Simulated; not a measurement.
# VRh3, HSE06: a self-consistent calculation at fixed positions

Program: an electronic-structure code (development build), plane waves with its own PAW datasets. The cell is strained, with displaced atoms. It was generated, and needn't be a real material.

## Input

Lengths are in Å, energies in eV and positions fractional. Keys for the starting density, mixing and convergence are left out.

```yaml
crystal:
  lattice:
    - [3.656502, -0.003294, -0.019633]
    - [-0.003294, 3.654004, 0.016854]
    - [-0.019633, 0.016854, 3.661675]
  atoms:
    - { symbol: V, position: [0.987818, 0.958259, 0.006664] }
    - { symbol: Rh, position: [0.980687, 0.511424, 0.499244] }
    - { symbol: Rh, position: [0.494418, 0.99084, 0.478351] }
    - { symbol: Rh, position: [0.523235, 0.506498, 0.017723] }
kpoints:
  mp_grid: { grid: [3, 3, 3], shift: [0, 0, 0] }
magnetization:
  spin_polarized: false
scf:
  occupations: { method: fermi_dirac }
hamiltonian:
  pseudopotentials: { kind: paw }
  xc: hse06
basis:
  ecutwfc: 420
```

## Result

The hybrid ran on the mesh above. Its free energy and density were then corrected to a 5×5×5 mesh, by adding the change that a PBE run showed between the two meshes.

- Free energy: -22126.1412 eV per cell, -5531.5353 eV per atom (its zero depends on the PAW datasets)
- Valence electrons: 64
- k-points at the start of the run: 14
- Spin: not polarised

Electrons near each atom are the smooth valence density's integral over a sphere (radii in Å: V 1.40, Rh 1.40). The spheres may overlap, only waves up to 11 Å⁻¹ are summed, and the values aren't ionic charges.

| Atom | Electrons |
|---|---|
| V 1 | 12.81 |
| Rh 2 | 16.96 |
| Rh 3 | 16.92 |
| Rh 4 | 16.97 |

Long-wave Fourier components of the smooth valence density, as the integral over the cell of the density times exp(-iG·r), in electrons:

| h k l | d, Å | Re | Im |
|---|---|---|---|
| 0 0 1 | 3.661 | -2.91 | -3.52 |
| 1 0 0 | 3.656 | -2.91 | 3.59 |
| 0 1 0 | 3.654 | -3.22 | 4.58 |
| 1 0 -1 | 2.601 | -2.02 | -0.81 |
| 0 1 1 | 2.598 | -1.91 | 0.61 |
| 1 -1 0 | 2.587 | -1.98 | -3.94 |
| 1 1 0 | 2.582 | -2.50 | -0.58 |
| 0 1 -1 | 2.575 | -2.27 | 1.60 |
| 1 0 1 | 2.574 | -1.73 | 3.04 |
| 1 -1 -1 | 2.127 | 27.5 | -0.60 |
| 1 1 -1 | 2.111 | 27.0 | 1.68 |
| 1 1 1 | 2.109 | 26.6 | 1.64 |
| 1 -1 1 | 2.099 | 26.7 | -0.66 |
| 0 0 2 | 1.831 | 21.8 | -0.09 |

This state isn't known to be the ground state.
